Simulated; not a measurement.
# Pd4Sc2In2, r2SCAN: a self-consistent calculation at fixed positions

Program: an electronic-structure code (development build), plane waves with its own PAW datasets. The cell is a known structure type with other elements put in, at an estimated volume. It was generated, and needn't be a real material.

## Input

Lengths are in Å, energies in eV and positions fractional. Keys for the starting density, mixing and convergence are left out.

```yaml
crystal:
  lattice:
    - [2.229674, 3.861907, 0.0]
    - [-2.229674, 3.861907, 0.0]
    - [0.0, 0.0, 8.863862]
  atoms:
    - { symbol: Pd, position: [0.3333, 0.3334, 0.5775] }
    - { symbol: Pd, position: [0.6666, 0.6667, 0.0775] }
    - { symbol: Pd, position: [0.3333, 0.3334, 0.9225] }
    - { symbol: Pd, position: [0.6667, 0.6667, 0.4225] }
    - { symbol: Sc, position: [0.3333, 0.3334, 0.25] }
    - { symbol: Sc, position: [0.6666, 0.6667, 0.75] }
    - { symbol: In, position: [0.0, 0.0, 0.0] }
    - { symbol: In, position: [0.0, 0.0, 0.5] }
kpoints:
  mp_grid: { grid: [5, 5, 2], shift: [0.0, 0.0, 0.5] }
magnetization:
  spin_polarized: false
scf:
  occupations: { method: fermi_dirac, width: 0.0179 }
  lower_state_search: "off"
hamiltonian:
  pseudopotentials: { kind: paw }
  xc: r2scan
basis:
  ecutwfc: 500
```

## Result

- Free energy: -43453.7724 eV per cell, -5431.7216 eV per atom (its zero depends on the PAW datasets)
- Energy extrapolated to zero smearing: -43453.7669 eV per cell
- Valence electrons: 120
- k-points at the start of the run: 25
- Spin: not polarised

Electrons near each atom are the smooth valence density's integral over a sphere (radii in Å: Pd 1.40, Sc 1.40, In 1.40). The spheres may overlap, only waves up to 11 Å⁻¹ are summed, and the values aren't ionic charges.

| Atom | Electrons |
|---|---|
| Pd 1 | 17.45 |
| Pd 2 | 17.45 |
| Pd 3 | 17.45 |
| Pd 4 | 17.45 |
| Sc 5 | 9.35 |
| Sc 6 | 9.35 |
| In 7 | 11.70 |
| In 8 | 11.70 |

Long-wave Fourier components of the smooth valence density, as the integral over the cell of the density times exp(-iG·r), in electrons:

| h k l | d, Å | Re | Im |
|---|---|---|---|
| 0 0 2 | 4.432 | 36.4 | 0.00 |
| 0 1 0 | 3.862 | -16.9 | 0.01 |
| 1 0 0 | 3.862 | -16.9 | -0.01 |
| 1 1 0 | 3.862 | -16.9 | 0.00 |
| 0 1 1 | 3.541 | 9.00 | 0.00 |
| 0 1 -1 | 3.541 | -9.00 | 0.00 |
| 1 0 1 | 3.541 | 9.00 | 0.00 |
| 1 0 -1 | 3.541 | -9.01 | 0.00 |
| 1 1 1 | 3.541 | -9.00 | 0.00 |
| 1 1 -1 | 3.541 | 9.01 | -0.01 |
| 0 1 2 | 2.912 | 8.03 | 0.00 |
| 0 1 -2 | 2.912 | 8.03 | 0.00 |
| 1 0 2 | 2.912 | 8.03 | 0.01 |
| 1 0 -2 | 2.912 | 8.03 | -0.01 |

This state isn't known to be the ground state.
